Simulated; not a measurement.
# H2, a composed functional: a self-consistent calculation at fixed positions

Program: an electronic-structure code (development build), plane waves with its own PAW datasets. The system is an isolated atom, molecule or cluster in a periodic box.

## Input

Lengths are in Å, energies in eV and positions fractional. Keys for the starting density, mixing and convergence are left out.

```yaml
crystal:
  lattice:
    - [8.912774, 0.0, 0.0]
    - [0.0, 8.141691, 0.0]
    - [0.0, 0.0, 8.086083]
  atoms:
    - { symbol: H, position: [0.556838869, 0.500352503, 0.502707654], spin: 1.0 }
    - { symbol: H, position: [0.443161131, 0.499647497, 0.497292346], spin: 1.0 }
kpoints:
  mp_grid: { grid: [1, 1, 1], shift: [0.0, 0.0, 0.0] }
magnetization:
  spin_polarized: true
scf:
  occupations: { method: fermi_dirac }
hamiltonian:
  pseudopotentials: { kind: paw }
  xc:
    exchange: { pbe: { weight: 1.0, kappa: 1.294, mu: 0.178 } }
    correlation: lda
basis:
  ecutwfc: 420
```

## Result

- Free energy: -32.2897 eV per cell, -16.1448 eV per atom (its zero depends on the PAW datasets)
- Energy extrapolated to zero smearing: -32.2897 eV per cell
- Valence electrons: 2
- k-points at the start of the run: 1
- Spin: collinear, with every site's spin moment under 0.01 μB

Electrons near each atom are the smooth valence density's integral over a sphere (radii in Å: H 0.66). The spheres may overlap, only waves up to 11 Å⁻¹ are summed, and the values aren't ionic charges.

| Atom | Electrons |
|---|---|
| H 1 | 0.59 |
| H 2 | 0.59 |

Long-wave Fourier components of the smooth valence density, as its integral over the cell times exp(-iG·r), in electrons:

| h k l | d, Å | Re | Im |
|---|---|---|---|
| 1 0 0 | 8.913 | -1.80 | 0.00 |
| 0 1 0 | 8.142 | -1.86 | 0.00 |
| 0 0 1 | 8.086 | -1.86 | 0.00 |
| 1 1 0 | 6.011 | 1.68 | 0.00 |
| 1 -1 0 | 6.011 | 1.68 | 0.00 |
| 1 0 1 | 5.989 | 1.67 | 0.00 |
| 1 0 -1 | 5.989 | 1.68 | 0.00 |
| 0 1 1 | 5.737 | 1.73 | 0.00 |
| 0 1 -1 | 5.737 | 1.73 | 0.00 |
| 1 1 1 | 4.824 | -1.56 | 0.00 |
| 1 1 -1 | 4.824 | -1.57 | 0.00 |
| 1 -1 1 | 4.824 | -1.56 | 0.00 |
| 1 -1 -1 | 4.824 | -1.57 | 0.00 |
| 2 0 0 | 4.456 | 1.33 | 0.00 |

This state isn't known to be the ground state.
